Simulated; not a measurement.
# Re4O8Mg2, a composed functional: a self-consistent calculation at fixed positions

Program: an electronic-structure code (development build), plane waves with its own PAW datasets. The cell is a known structure type with other elements put in, at an estimated volume. It was generated, and needn't be a real material.

## Input

Lengths are in Å, energies in eV and positions fractional. Keys for the starting density, mixing and convergence are left out.

```yaml
crystal:
  lattice:
    - [0.0, 4.081034, 4.081034]
    - [4.081034, 0.0, 4.081034]
    - [4.081034, 4.081034, 0.0]
  atoms:
    - { symbol: Re, position: [0.625, 0.625, 0.625] }
    - { symbol: Re, position: [0.125, 0.625, 0.625] }
    - { symbol: Re, position: [0.625, 0.625, 0.125] }
    - { symbol: Re, position: [0.625, 0.125, 0.625] }
    - { symbol: O, position: [0.361, 0.361, 0.361] }
    - { symbol: O, position: [0.333, 0.889, 0.889] }
    - { symbol: O, position: [0.361, 0.361, 0.917] }
    - { symbol: O, position: [0.889, 0.333, 0.889] }
    - { symbol: O, position: [0.917, 0.361, 0.361] }
    - { symbol: O, position: [0.889, 0.889, 0.889] }
    - { symbol: O, position: [0.361, 0.917, 0.361] }
    - { symbol: O, position: [0.889, 0.889, 0.333] }
    - { symbol: Mg, position: [0.0, 0.0, 0.0] }
    - { symbol: Mg, position: [0.25, 0.25, 0.25] }
kpoints:
  mp_grid: { grid: [4, 4, 4], shift: [0.0, 0.0, 0.0] }
magnetization:
  spin_polarized: false
scf:
  occupations: { method: methfessel_paxton, width: 0.0706 }
  lower_state_search: "off"
hamiltonian:
  pseudopotentials: { kind: paw }
  xc: { exchange: { pbe: 0.4, rpbe: 0.6 }, correlation: pbesol }
basis:
  ecutwfc: 420
```

## Result

- Free energy: -51961.3255 eV per cell, -3711.5232 eV per atom (its zero depends on the PAW datasets)
- Energy extrapolated to zero smearing: -51961.3242 eV per cell
- Valence electrons: 128
- k-points at the start of the run: 8
- Spin: not polarised

Electrons near each atom are the smooth valence density's integral over a sphere (radii in Å: Re 1.40, O 0.95, Mg 1.40). The spheres may overlap, only waves up to 11 Å⁻¹ are summed, and the values aren't ionic charges.

| Atom | Electrons |
|---|---|
| Re 1 | 13.79 |
| Re 2 | 13.79 |
| Re 3 | 13.79 |
| Re 4 | 13.79 |
| O 5 | 5.88 |
| O 6 | 5.88 |
| O 7 | 5.88 |
| O 8 | 5.88 |
| O 9 | 5.88 |
| O 10 | 5.88 |
| O 11 | 5.88 |
| O 12 | 5.88 |
| Mg 13 | 14.86 |
| Mg 14 | 14.86 |

Long-wave Fourier components of the smooth valence density, as its integral over the cell times exp(-iG·r), in electrons:

| h k l | d, Å | Re | Im |
|---|---|---|---|
| 0 0 1 | 4.712 | -3.73 | 3.73 |
| 0 1 0 | 4.712 | -3.73 | 3.73 |
| 1 0 0 | 4.712 | -3.73 | 3.73 |
| 1 1 1 | 4.712 | -3.73 | -3.73 |
| 0 1 -1 | 2.886 | 15.4 | 0.00 |
| 1 0 -1 | 2.886 | 15.4 | 0.00 |
| 1 1 2 | 2.886 | 15.4 | 0.00 |
| 1 2 1 | 2.886 | 15.4 | 0.00 |
| 1 -1 0 | 2.886 | 15.4 | 0.00 |
| 2 1 1 | 2.886 | 15.4 | 0.00 |
| 0 1 2 | 2.461 | 16.6 | 16.6 |
| 0 2 1 | 2.461 | 16.6 | 16.6 |
| 1 0 2 | 2.461 | 16.6 | 16.6 |
| 1 1 -1 | 2.461 | 16.6 | -16.6 |

This state isn't known to be the ground state.
